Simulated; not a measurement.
# C2K2, LDA: a self-consistent calculation at fixed positions

Program: an electronic-structure code (development build), plane waves with its own PAW datasets. The cell is strained, with displaced atoms. It was generated, and needn't be a real material.

## Input

Lengths are in Å, energies in eV and positions fractional. Keys for the starting density, mixing and convergence are left out.

```yaml
crystal:
  lattice:
    - [-0.083975, 4.213407, 0.005589]
    - [3.935054, -2.186689, -0.018683]
    - [2.640223, 2.041726, -7.663832]
  atoms:
    - { symbol: C, position: [0.505244, 0.755858, 0.741507] }
    - { symbol: C, position: [0.504574, 0.257519, 0.251229] }
    - { symbol: K, position: [0.997149, 0.995893, 0.002372] }
    - { symbol: K, position: [0.988788, 0.497095, 0.500134] }
kpoints:
  mp_grid: { grid: [5, 5, 3], shift: [0.5, 0.5, 0.5] }
magnetization:
  spin_polarized: false
scf:
  occupations: { method: gaussian, width: 0.0142 }
  lower_state_search: "off"
hamiltonian:
  pseudopotentials: { kind: paw }
  xc: lda
basis:
  ecutwfc: 420
```

## Result

- Free energy: -3466.0338 eV per cell, -866.5084 eV per atom (its zero depends on the PAW datasets)
- Energy extrapolated to zero smearing: -3466.0329 eV per cell
- Valence electrons: 26
- k-points at the start of the run: 38
- Spin: not polarised

Electrons near each atom are the smooth valence density's integral over a sphere (radii in Å: C 1.06, K 1.40). The spheres may overlap, only waves up to 11 Å⁻¹ are summed, and the values aren't ionic charges.

| Atom | Electrons |
|---|---|
| C 1 | 3.00 |
| C 2 | 3.01 |
| K 3 | 7.82 |
| K 4 | 7.83 |

Long-wave Fourier components of the smooth valence density, as its integral over the cell times exp(-iG·r), in electrons:

| h k l | d, Å | Re | Im |
|---|---|---|---|
| 0 0 1 | 7.656 | -0.24 | -0.12 |
| 0 1 1 | 3.845 | 6.50 | 0.28 |
| 0 0 2 | 3.828 | 6.50 | -0.45 |
| 1 -1 0 | 3.758 | 0.05 | -0.36 |
| 0 1 0 | 3.667 | -0.03 | 0.04 |
| 1 0 1 | 3.632 | 0.17 | -0.39 |
| 1 -1 1 | 3.474 | 6.22 | -0.01 |
| 1 0 0 | 3.380 | 6.13 | 0.65 |
| 1 -1 -1 | 3.281 | 15.7 | 0.27 |
| 0 1 2 | 3.244 | 0.31 | -0.11 |
| 1 0 2 | 3.191 | 15.3 | 0.37 |
| 0 1 -1 | 2.946 | 14.1 | 0.01 |
| 1 -1 2 | 2.784 | 0.21 | -0.40 |
| 1 0 -1 | 2.738 | 0.13 | -0.19 |

This state isn't known to be the ground state.
